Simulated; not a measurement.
# TlSc3B, r2SCAN +U: a self-consistent calculation at fixed positions

Program: an electronic-structure code (development build), plane waves with its own PAW datasets. The cell is strained, with displaced atoms. It was generated, and needn't be a real material.

## Input

Lengths are in Å, energies in eV and positions fractional. Keys for the starting density, mixing and convergence are left out.

```yaml
crystal:
  lattice:
    - [4.433913, 0.031404, 0.108235]
    - [0.031404, 4.555707, 0.004442]
    - [0.108235, 0.004442, 4.621022]
  atoms:
    - { symbol: Tl, position: [0.022755, 0.999138, 0.00626] }
    - { symbol: Sc, position: [0.006812, 0.497278, 0.5002] }
    - { symbol: Sc, position: [0.49529, 0.996781, 0.500709] }
    - { symbol: Sc, position: [0.504665, 0.495936, 0.003127] }
    - { symbol: B, position: [0.497585, 0.503916, 0.495334] }
kpoints:
  mp_grid: { grid: [4, 4, 4], shift: [0.0, 0.0, 0.0] }
magnetization:
  spin_polarized: false
scf:
  occupations: { method: tetrahedron }
  lower_state_search: "off"
hamiltonian:
  pseudopotentials: { kind: paw }
  xc: r2scan
  hubbard:
    projectors: all-electron-ortho-atomic
    sites: [{ species: Sc, l: d, u_eff: 7.53 }]
basis:
  ecutwfc: 500
```

## Result

- Free energy: -18024.5743 eV per cell, -3604.9149 eV per atom (its zero depends on the PAW datasets)
- Valence electrons: 49
- k-points at the start of the run: 36
- Spin: not polarised

Electrons near each atom are the smooth valence density's integral over a sphere (radii in Å: Tl 1.40, Sc 1.40, B 1.15). The spheres may overlap, only waves up to 11 Å⁻¹ are summed, and the values aren't ionic charges.

| Atom | Electrons |
|---|---|
| Tl 1 | 11.63 |
| Sc 2 | 9.59 |
| Sc 3 | 9.51 |
| Sc 4 | 9.47 |
| B 5 | 3.31 |

Eigenvalues of the Hubbard occupation matrices (for one spin):

- Sc 2 3d: 0.03 0.10 0.10 0.11 0.35
- Sc 3 3d: 0.04 0.10 0.10 0.11 0.34
- Sc 4 3d: 0.04 0.09 0.09 0.12 0.33

Long-wave Fourier components of the smooth valence density, as its integral over the cell times exp(-iG·r), in electrons:

| h k l | d, Å | Re | Im |
|---|---|---|---|
| 0 0 1 | 4.617 | -0.94 | -0.59 |
| 0 1 0 | 4.555 | -0.93 | -0.06 |
| 1 0 0 | 4.430 | -1.02 | -1.77 |
| 1 0 1 | 3.276 | 2.89 | -0.51 |
| 0 1 1 | 3.245 | 2.96 | -0.28 |
| 0 1 -1 | 3.240 | 2.95 | -0.11 |
| 1 1 0 | 3.198 | 2.79 | -1.22 |
| 1 -1 0 | 3.154 | 2.69 | -1.04 |
| 1 0 -1 | 3.123 | 2.69 | -0.23 |
| 1 1 1 | 2.674 | 21.3 | -1.11 |
| 1 -1 1 | 2.645 | 21.1 | -1.92 |
| 1 1 -1 | 2.586 | 20.7 | -0.27 |
| 1 -1 -1 | 2.565 | 20.5 | -1.06 |
| 0 0 2 | 2.308 | 20.1 | -0.54 |

This state isn't known to be the ground state.
